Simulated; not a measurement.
# CsF6Pb, PBE: a self-consistent calculation at fixed positions

Program: an electronic-structure code (development build), plane waves with its own PAW datasets. The cell is a crystal's, with a point defect. It was generated, and needn't be a real material.

## Input

Lengths are in Å, energies in eV and positions fractional. Keys for the starting density, mixing and convergence are left out.

```yaml
crystal:
  lattice:
    - [4.206087, 2.491377, 2.794528]
    - [-4.01096, 2.313701, 2.661481]
    - [-0.056308, -4.75436, 2.6859]
  atoms:
    - { symbol: Cs, position: [0.501131, 0.496967, 0.505395] }
    - { symbol: F, position: [0.713943, 0.792257, 0.103988] }
    - { symbol: F, position: [0.106657, 0.723205, 0.794659] }
    - { symbol: Pb, position: [0.785378, 0.084417, 0.718265] }
    - { symbol: F, position: [0.271983, 0.207297, 0.876886] }
    - { symbol: F, position: [0.920664, 0.279568, 0.232719] }
    - { symbol: F, position: [0.211303, 0.892206, 0.278534] }
    - { symbol: F, position: [0.989998, 0.005828, 0.989394] }
kpoints:
  mp_grid: { grid: [3, 4, 4], shift: [0.0, 0.0, 0.5] }
magnetization:
  spin_polarized: false
scf:
  occupations: { method: fermi_dirac }
  lower_state_search: "off"
hamiltonian:
  pseudopotentials: { kind: paw }
  xc: pbe
basis:
  ecutwfc: 420
```

## Result

- Free energy: -22416.3070 eV per cell, -2802.0384 eV per atom (its zero depends on the PAW datasets)
- Energy extrapolated to zero smearing: -22416.0891 eV per cell
- Valence electrons: 65
- k-points at the start of the run: 24
- Spin: not polarised

Electrons near each atom are the smooth valence density's integral over a sphere (radii in Å: Cs 1.40, F 0.96, Pb 1.40). The spheres may overlap, only waves up to 11 Å⁻¹ are summed, and the values aren't ionic charges.

| Atom | Electrons |
|---|---|
| Cs 1 | 6.69 |
| F 2 | 6.50 |
| F 3 | 6.48 |
| Pb 4 | 12.07 |
| F 5 | 6.52 |
| F 6 | 6.50 |
| F 7 | 6.45 |
| F 8 | 6.63 |

Long-wave Fourier components of the smooth valence density, as its integral over the cell times exp(-iG·r), in electrons:

| h k l | d, Å | Re | Im |
|---|---|---|---|
| 1 0 0 | 5.511 | 12.7 | 3.64 |
| 0 0 1 | 5.343 | 9.45 | 5.06 |
| 0 1 0 | 5.245 | 15.9 | -1.64 |
| 1 0 -1 | 4.202 | 10.9 | -1.12 |
| 1 -1 0 | 4.104 | 7.78 | 4.95 |
| 0 1 -1 | 4.048 | 5.73 | -2.04 |
| 1 1 0 | 3.554 | 13.0 | 1.98 |
| 1 0 1 | 3.552 | 9.31 | -0.58 |
| 0 1 1 | 3.498 | 13.1 | 4.78 |
| 1 1 -1 | 3.287 | 11.0 | -1.91 |
| 1 -1 -1 | 3.271 | 10.4 | -0.55 |
| 1 -1 1 | 3.238 | 7.82 | 0.70 |
| 2 0 0 | 2.755 | -9.00 | -0.55 |
| 1 1 1 | 2.713 | -22.4 | 1.35 |

This state isn't known to be the ground state.
